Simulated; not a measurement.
# Tm2Cl4, PBE +U: a self-consistent calculation at fixed positions

Program: an electronic-structure code (development build), plane waves with its own PAW datasets. The cell is a known structure type with other elements put in, at an estimated volume. It was generated, and needn't be a real material.

## Input

Lengths are in Å, energies in eV and positions fractional. Keys for the starting density, mixing and convergence are left out.

```yaml
crystal:
  lattice:
    - [3.27475563, 3.27475563, 0.0]
    - [-3.27475563, 3.27475563, 0.0]
    - [0.0, 0.0, 6.54951126]
  atoms:
    - { symbol: Tm, position: [0.0, 0.0, 0.0], spin: 1.0 }
    - { symbol: Tm, position: [0.5, 0.5, 0.5], spin: 1.0 }
    - { symbol: Cl, position: [0.5, 0.0, 0.25] }
    - { symbol: Cl, position: [0.0, 0.5, 0.75] }
    - { symbol: Cl, position: [0.5, 0.0, 0.75] }
    - { symbol: Cl, position: [0.0, 0.5, 0.25] }
kpoints:
  mp_grid: { grid: [4, 4, 3], shift: [0.5, 0.5, 0.5] }
magnetization:
  spin_polarized: true
scf:
  occupations: { method: fermi_dirac }
hamiltonian:
  pseudopotentials: { kind: paw }
  xc: pbe
  hubbard:
    projectors: all-electron-ortho-atomic
    sites: [{ species: Tm, l: f, u_eff: 4.95 }]
basis:
  ecutwfc: 420
```

## Result

- Free energy: -30153.8859 eV per cell, -5025.6476 eV per atom (its zero depends on the PAW datasets)
- Energy extrapolated to zero smearing: -30153.8859 eV per cell
- Valence electrons: 74
- k-points at the start of the run: 6
- Spin: collinear
- Total spin moment of the cell: about 2.0 μB

Electrons near each atom are the smooth valence density's integral over a sphere (radii in Å: Tm 1.40, Cl 1.28). The spheres may overlap, only waves up to 11 Å⁻¹ are summed, and the values aren't ionic charges. The spin moments are the program's own, from other spheres that don't overlap.

| Atom | Electrons | Spin moment, μB |
|---|---|---|
| Tm 1 | 20.92 | 1.00 |
| Tm 2 | 20.92 | 1.00 |
| Cl 3 | 6.31 | 0.00 |
| Cl 4 | 6.31 | 0.00 |
| Cl 5 | 6.31 | 0.00 |
| Cl 6 | 6.31 | 0.00 |

Long-wave Fourier components of the smooth valence density, as the integral over the cell of the density times exp(-iG·r), in electrons:

| h k l | d, Å | Re | Im |
|---|---|---|---|
| 0 1 1 | 3.781 | 35.6 | 0.00 |
| 0 1 -1 | 3.781 | 35.6 | 0.00 |
| 1 0 1 | 3.781 | 35.6 | 0.00 |
| 1 0 -1 | 3.781 | 35.6 | 0.00 |
| 0 0 2 | 3.275 | 17.4 | 0.00 |
| 1 1 0 | 3.275 | 17.4 | 0.00 |
| 1 -1 0 | 3.275 | 17.4 | 0.00 |
| 0 2 0 | 2.316 | 35.6 | 0.00 |
| 1 1 2 | 2.316 | 35.6 | 0.00 |
| 1 1 -2 | 2.316 | 35.6 | 0.00 |
| 1 -1 2 | 2.316 | 35.6 | 0.00 |
| 1 -1 -2 | 2.316 | 35.6 | 0.00 |
| 2 0 0 | 2.316 | 35.6 | 0.00 |
| 0 1 3 | 1.975 | 23.3 | 0.00 |

This state isn't known to be the ground state. An open f shell has many self-consistent states, and a run often ends in a higher one.
